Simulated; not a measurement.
# Pr2I6, r2SCAN: a self-consistent calculation at fixed positions

Program: an electronic-structure code (development build), plane waves with its own PAW datasets. The cell is a known structure type with other elements put in, at an estimated volume. It was generated, and needn't be a real material.

## Input

Lengths are in Å, energies in eV and positions fractional. Keys for the starting density, mixing and convergence are left out.

```yaml
crystal:
  lattice:
    - [0.0, 4.33324824, 0.0]
    - [7.01399536, -2.16662461, 0.0]
    - [0.0, 0.0, -10.01713278]
  atoms:
    - { symbol: Pr, position: [0.2562, 0.5124, 0.75] }
    - { symbol: Pr, position: [0.7438, 0.4876, 0.25] }
    - { symbol: I, position: [0.9211, 0.8422, 0.75] }
    - { symbol: I, position: [0.0789, 0.1578, 0.25] }
    - { symbol: I, position: [0.3557, 0.7114, 0.0661] }
    - { symbol: I, position: [0.6443, 0.2886, 0.5661] }
    - { symbol: I, position: [0.3557, 0.7114, 0.4339] }
    - { symbol: I, position: [0.6443, 0.2886, 0.9339] }
kpoints:
  mp_grid: { grid: [4, 3, 2], shift: [0.0, 0.5, 0.5] }
magnetization:
  spin_polarized: false
scf:
  occupations: { method: fermi_dirac, width: 0.0362 }
  lower_state_search: standard
hamiltonian:
  pseudopotentials: { kind: paw }
  xc: r2scan
basis:
  ecutwfc: 500
```

## Result

- Free energy: -59075.3560 eV per cell, -7384.4195 eV per atom (its zero depends on the PAW datasets)
- Energy extrapolated to zero smearing: -59075.2824 eV per cell
- Valence electrons: 128
- k-points at the start of the run: 7
- Spin: not polarised

Electrons near each atom are the smooth valence density's integral over a sphere (radii in Å: Pr 1.40, I 1.40). The spheres may overlap, only waves up to 11 Å⁻¹ are summed, and the values aren't ionic charges.

| Atom | Electrons |
|---|---|
| Pr 1 | 10.27 |
| Pr 2 | 10.27 |
| I 3 | 15.13 |
| I 4 | 15.13 |
| I 5 | 15.13 |
| I 6 | 15.13 |
| I 7 | 15.13 |
| I 8 | 15.13 |

Long-wave Fourier components of the smooth valence density, as its integral over the cell times exp(-iG·r), in electrons:

| h k l | d, Å | Re | Im |
|---|---|---|---|
| 0 1 0 | 7.014 | -19.2 | 0.00 |
| 0 1 1 | 5.745 | -3.16 | 0.00 |
| 0 1 -1 | 5.745 | 3.16 | 0.00 |
| 0 0 2 | 5.009 | -8.40 | 0.00 |
| 1 0 0 | 4.140 | -9.51 | 0.00 |
| 1 -1 0 | 4.140 | -9.51 | 0.00 |
| 0 1 2 | 4.076 | -6.37 | 0.00 |
| 0 1 -2 | 4.076 | -6.37 | 0.00 |
| 1 0 1 | 3.826 | -12.4 | 0.00 |
| 1 0 -1 | 3.826 | 12.4 | 0.00 |
| 1 -1 1 | 3.826 | 12.4 | 0.00 |
| 1 -1 -1 | 3.826 | -12.4 | 0.00 |
| 0 2 0 | 3.507 | -36.2 | 0.00 |
| 0 2 1 | 3.310 | -26.4 | 0.00 |

This state isn't known to be the ground state.
